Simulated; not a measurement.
# Os2B2O6, a composed functional: a self-consistent calculation at fixed positions

Program: an electronic-structure code (development build), plane waves with its own PAW datasets. The cell is a known structure type with other elements put in, then strained and with its atoms displaced. It was generated, and needn't be a real material.

## Input

Lengths are in Å, energies in eV and positions fractional. Keys for the starting density, mixing and convergence are left out.

```yaml
crystal:
  lattice:
    - [4.478146, 0.001051, -0.001885]
    - [-2.238163, 3.879436, 0.001047]
    - [-2.240705, 1.292919, 4.596802]
  atoms:
    - { symbol: Os, position: [0.99775, 0.997274, 0.996915] }
    - { symbol: Os, position: [0.490777, 0.497551, 0.498865] }
    - { symbol: B, position: [0.243293, 0.748147, 0.748127] }
    - { symbol: B, position: [0.740146, 0.247405, 0.245126] }
    - { symbol: O, position: [0.941275, 0.756471, 0.753536] }
    - { symbol: O, position: [0.250297, 0.442475, 0.748673] }
    - { symbol: O, position: [0.559259, 0.063758, 0.753331] }
    - { symbol: O, position: [0.058377, 0.254255, 0.247626] }
    - { symbol: O, position: [0.755499, 0.565075, 0.252762] }
    - { symbol: O, position: [0.447626, 0.948717, 0.248803] }
kpoints:
  mp_grid: { grid: [5, 5, 4], shift: [0.0, 0.0, 0.5] }
magnetization:
  spin_polarized: false
scf:
  occupations: { method: fermi_dirac }
  lower_state_search: "off"
hamiltonian:
  pseudopotentials: { kind: paw }
  xc: { exchange: { b88: 0.24, pbe: 0.76 }, correlation: pbe }
basis:
  ecutwfc: 420
```

## Result

- Free energy: -26501.3704 eV per cell, -2650.1370 eV per atom (its zero depends on the PAW datasets)
- Energy extrapolated to zero smearing: -26501.2936 eV per cell
- Valence electrons: 74
- k-points at the start of the run: 50
- Spin: not polarised

Electrons near each atom are the smooth valence density's integral over a sphere (radii in Å: Os 1.40, B 1.15, O 0.95). The spheres may overlap, only waves up to 11 Å⁻¹ are summed, and the values aren't ionic charges.

| Atom | Electrons |
|---|---|
| Os 1 | 16.21 |
| Os 2 | 16.14 |
| B 3 | 5.16 |
| B 4 | 5.38 |
| O 5 | 6.07 |
| O 6 | 6.07 |
| O 7 | 6.04 |
| O 8 | 6.05 |
| O 9 | 6.04 |
| O 10 | 6.10 |

Long-wave Fourier components of the smooth valence density, as its integral over the cell times exp(-iG·r), in electrons:

| h k l | d, Å | Re | Im |
|---|---|---|---|
| 0 0 1 | 4.596 | 0.24 | 0.13 |
| 0 1 0 | 3.735 | 0.16 | -0.14 |
| 1 -1 -1 | 3.734 | -0.20 | -0.89 |
| 1 0 0 | 3.734 | 0.08 | -0.26 |
| 1 0 -1 | 3.382 | 14.6 | 0.47 |
| 0 1 1 | 3.381 | 15.0 | 0.58 |
| 1 -1 0 | 3.379 | 14.7 | 0.27 |
| 1 -1 -2 | 2.577 | 19.0 | -0.04 |
| 0 1 -1 | 2.577 | 19.7 | -0.05 |
| 1 0 1 | 2.576 | 19.6 | 0.80 |
| 0 0 2 | 2.298 | -9.75 | 0.51 |
| 1 0 -2 | 2.248 | 0.27 | -0.56 |
| 0 1 2 | 2.248 | -0.41 | 0.32 |
| 1 -1 1 | 2.247 | -0.04 | 0.01 |

This state isn't known to be the ground state.
